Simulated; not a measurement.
# K4Ag2As2, r2SCANh: a self-consistent calculation at fixed positions

Program: an electronic-structure code (development build), plane waves with its own PAW datasets. The cell is strained, with displaced atoms. It was generated, and needn't be a real material.

## Input

Lengths are in Å, energies in eV and positions fractional. Keys for the starting density, mixing and convergence are left out.

```yaml
crystal:
  lattice:
    - [4.922454, 3.891875, 0.115794]
    - [4.941725, -3.916257, -0.06894]
    - [-0.02815, -0.140417, -5.948669]
  atoms:
    - { symbol: K, position: [0.68182, 0.979883, 0.753339] }
    - { symbol: K, position: [0.291513, 0.041269, 0.237891] }
    - { symbol: K, position: [0.964181, 0.704161, 0.260128] }
    - { symbol: K, position: [0.018287, 0.32481, 0.754611] }
    - { symbol: Ag, position: [0.495625, 0.493382, 0.973637] }
    - { symbol: Ag, position: [0.488852, 0.486657, 0.480458] }
    - { symbol: As, position: [0.251652, 0.756324, 0.741534] }
    - { symbol: As, position: [0.760176, 0.237954, 0.251857] }
kpoints:
  mp_grid: { grid: [2, 2, 2], shift: [0, 0, 0] }
magnetization:
  spin_polarized: false
scf:
  occupations: { method: fermi_dirac }
hamiltonian:
  pseudopotentials: { kind: paw }
  xc: r2scanh
basis:
  ecutwfc: 500
```

## Result

The hybrid ran on the mesh above. Its free energy and density were then corrected to a 3×3×3 mesh, by adding the change that an r2SCAN run showed between the two meshes.

- Free energy: -31109.4709 eV per cell, -3888.6839 eV per atom (its zero depends on the PAW datasets)
- Valence electrons: 104
- k-points at the start of the run: 8
- Spin: not polarised

Electrons near each atom are the smooth valence density's integral over a sphere (radii in Å: K 1.40, Ag 1.40, As 1.40). The spheres may overlap, only waves up to 11 Å⁻¹ are summed, and the values aren't ionic charges.

| Atom | Electrons |
|---|---|
| K 1 | 7.85 |
| K 2 | 7.85 |
| K 3 | 7.85 |
| K 4 | 7.85 |
| Ag 5 | 18.22 |
| Ag 6 | 18.15 |
| As 7 | 14.19 |
| As 8 | 14.14 |

Long-wave Fourier components of the smooth valence density, as the integral over the cell of the density times exp(-iG·r), in electrons:

| h k l | d, Å | Re | Im |
|---|---|---|---|
| 0 1 0 | 6.135 | -23.3 | -2.60 |
| 1 0 0 | 6.103 | -23.7 | -1.29 |
| 0 0 1 | 5.944 | -0.54 | 0.72 |
| 1 1 0 | 4.932 | 43.8 | 3.26 |
| 1 0 -1 | 4.353 | -15.1 | 3.21 |
| 0 1 1 | 4.337 | -14.6 | -2.55 |
| 0 1 -1 | 4.204 | 15.7 | 1.47 |
| 1 0 1 | 4.170 | 14.1 | -1.74 |
| 1 -1 0 | 3.901 | 1.52 | 0.25 |
| 1 1 -1 | 3.813 | -1.67 | -2.02 |
| 1 1 1 | 3.777 | -0.18 | -1.91 |
| 1 -1 -1 | 3.334 | 20.0 | 2.91 |
| 1 -1 1 | 3.193 | -18.3 | -2.41 |
| 0 2 0 | 3.067 | 7.32 | 2.58 |

This state isn't known to be the ground state.
